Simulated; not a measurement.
# BiNiCs2Br6, r2SCAN: a self-consistent calculation at fixed positions

Program: an electronic-structure code (development build), plane waves with its own PAW datasets. The cell is a known structure type with other elements put in, at an estimated volume. It was generated, and needn't be a real material.

## Input

Lengths are in Å, energies in eV and positions fractional. Keys for the starting density, mixing and convergence are left out.

```yaml
crystal:
  lattice:
    - [0.0, 5.517309, 5.517309]
    - [5.517309, 0.0, 5.517309]
    - [5.517309, 5.517309, 0.0]
  atoms:
    - { symbol: Bi, position: [0.0, 0.0, 0.0] }
    - { symbol: Ni, position: [0.5, 0.5, 0.5] }
    - { symbol: Cs, position: [0.25, 0.25, 0.25] }
    - { symbol: Cs, position: [0.75, 0.75, 0.75] }
    - { symbol: Br, position: [0.25055, 0.74945, 0.25055] }
    - { symbol: Br, position: [0.25055, 0.74945, 0.74945] }
    - { symbol: Br, position: [0.74945, 0.25055, 0.74945] }
    - { symbol: Br, position: [0.74945, 0.25055, 0.25055] }
    - { symbol: Br, position: [0.25055, 0.25055, 0.74945] }
    - { symbol: Br, position: [0.74945, 0.74945, 0.25055] }
kpoints:
  mp_grid: { grid: [3, 3, 3], shift: [0.0, 0.0, 0.0] }
magnetization:
  spin_polarized: false
scf:
  occupations: { method: fermi_dirac }
  lower_state_search: "off"
hamiltonian:
  pseudopotentials: { kind: paw }
  xc: r2scan
basis:
  ecutwfc: 500
```

## Result

- Free energy: -46396.6245 eV per cell, -4639.6625 eV per atom (its zero depends on the PAW datasets)
- Energy extrapolated to zero smearing: -46396.5411 eV per cell
- Valence electrons: 93
- k-points at the start of the run: 4
- Spin: not polarised

Electrons near each atom are the smooth valence density's integral over a sphere (radii in Å: Bi 1.40, Ni 1.38, Cs 1.40, Br 1.40). The spheres may overlap, only waves up to 11 Å⁻¹ are summed, and the values aren't ionic charges.

| Atom | Electrons |
|---|---|
| Bi 1 | 12.68 |
| Ni 2 | 17.02 |
| Cs 3 | 6.66 |
| Cs 4 | 6.66 |
| Br 5 | 6.12 |
| Br 6 | 6.12 |
| Br 7 | 6.12 |
| Br 8 | 6.12 |
| Br 9 | 6.12 |
| Br 10 | 6.12 |

Long-wave Fourier components of the smooth valence density, as its integral over the cell times exp(-iG·r), in electrons:

| h k l | d, Å | Re | Im |
|---|---|---|---|
| 1 1 1 | 6.371 | -4.31 | 0.00 |
| 0 0 1 | 6.371 | -4.31 | 0.00 |
| 0 1 0 | 6.371 | -4.31 | 0.00 |
| 1 0 0 | 6.371 | -4.31 | 0.00 |
| 0 1 1 | 5.517 | 26.6 | 0.00 |
| 1 0 1 | 5.517 | 26.6 | 0.00 |
| 1 1 0 | 5.517 | 26.6 | 0.00 |
| 1 2 1 | 3.901 | 25.3 | 0.00 |
| 2 1 1 | 3.901 | 25.3 | 0.00 |
| 0 1 -1 | 3.901 | 25.3 | 0.00 |
| 1 0 -1 | 3.901 | 25.3 | 0.00 |
| 1 1 2 | 3.901 | 25.3 | 0.00 |
| 1 -1 0 | 3.901 | 25.3 | 0.00 |
| 0 2 1 | 3.327 | -5.55 | 0.00 |

This state isn't known to be the ground state.
